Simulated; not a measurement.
# PbNiF6Cl, PBE +U: a self-consistent calculation at fixed positions

Program: an electronic-structure code (development build), plane waves with its own PAW datasets. The cell is a crystal's, with a point defect. It was generated, and needn't be a real material.

## Input

Lengths are in Å, energies in eV and positions fractional. Keys for the starting density, mixing and convergence are left out.

```yaml
crystal:
  lattice:
    - [2.718106, 4.747244, 0.000682]
    - [-2.745354, 4.762976, -0.017881]
    - [0.02571, -3.178964, 4.941095]
  atoms:
    - { symbol: Pb, position: [0.476681, 0.497049, 0.448132] }
    - { symbol: Ni, position: [0.971471, 0.979389, 0.985967], spin: 2.0 }
    - { symbol: F, position: [0.261412, 0.607986, 0.742885] }
    - { symbol: F, position: [0.915238, 0.253878, 0.775425] }
    - { symbol: F, position: [0.601366, 0.881776, 0.737831] }
    - { symbol: F, position: [0.805181, 0.340062, 0.237457] }
    - { symbol: F, position: [0.159288, 0.67288, 0.220953] }
    - { symbol: F, position: [0.395418, 0.106609, 0.226617] }
    - { symbol: Cl, position: [0.146891, 0.255094, 0.516654] }
kpoints:
  mp_grid: { grid: [4, 4, 4], shift: [0.0, 0.0, 0.5] }
magnetization:
  spin_polarized: true
scf:
  occupations: { method: fermi_dirac }
hamiltonian:
  pseudopotentials: { kind: paw }
  xc: pbe
  hubbard:
    sites: [{ species: Ni, l: d, u_eff: 1.53 }]
    projectors: all-electron-ortho-atomic
basis:
  ecutwfc: 420
```

## Result

- Free energy: -23665.2819 eV per cell, -2629.4758 eV per atom (its zero depends on the PAW datasets)
- Energy extrapolated to zero smearing: -23665.2212 eV per cell
- Valence electrons: 81
- k-points at the start of the run: 32
- Spin: collinear
- Total spin moment of the cell: about 3.0 μB

Electrons near each atom are the smooth valence density's integral over a sphere (radii in Å: Pb 1.40, Ni 1.38, F 0.96, Cl 1.28). The spheres may overlap, only waves up to 11 Å⁻¹ are summed, and the values aren't ionic charges. The spin moments are the program's own, from other spheres that don't overlap.

| Atom | Electrons | Spin moment, μB |
|---|---|---|
| Pb 1 | 12.54 | -0.01 |
| Ni 2 | 17.20 | 1.54 |
| F 3 | 6.69 | 0.16 |
| F 4 | 6.61 | 0.09 |
| F 5 | 6.67 | 0.05 |
| F 6 | 6.75 | 0.21 |
| F 7 | 6.87 | 0.01 |
| F 8 | 6.70 | 0.03 |
| Cl 9 | 6.30 | 0.50 |

Eigenvalues of the Hubbard occupation matrices (spin up; spin down):

- Ni 2 3d: 0.99 0.99 1.00 1.00 1.00; 0.18 0.21 0.98 0.99 0.99

Long-wave Fourier components of the smooth valence density, as its integral over the cell times exp(-iG·r), in electrons:

| h k l | d, Å | Re | Im |
|---|---|---|---|
| 0 0 1 | 4.935 | 3.38 | -1.16 |
| 1 1 -1 | 4.532 | 7.46 | 7.32 |
| 0 1 0 | 4.512 | 3.46 | -4.99 |
| 1 0 0 | 4.507 | 8.72 | -5.24 |
| 0 1 -1 | 4.011 | 28.6 | 0.14 |
| 1 1 0 | 3.994 | 21.1 | 2.33 |
| 1 0 -1 | 3.976 | 25.8 | 3.06 |
| 1 1 -2 | 2.926 | 13.1 | -4.62 |
| 1 0 1 | 2.920 | 15.3 | 8.63 |
| 0 1 1 | 2.909 | 15.1 | 7.98 |
| 1 2 -1 | 2.749 | 8.61 | 0.50 |
| 2 1 -1 | 2.735 | 9.74 | 6.61 |
| 1 -1 0 | 2.732 | 3.73 | 10.4 |
| 0 1 -2 | 2.521 | 6.78 | 1.77 |

This state isn't known to be the ground state.
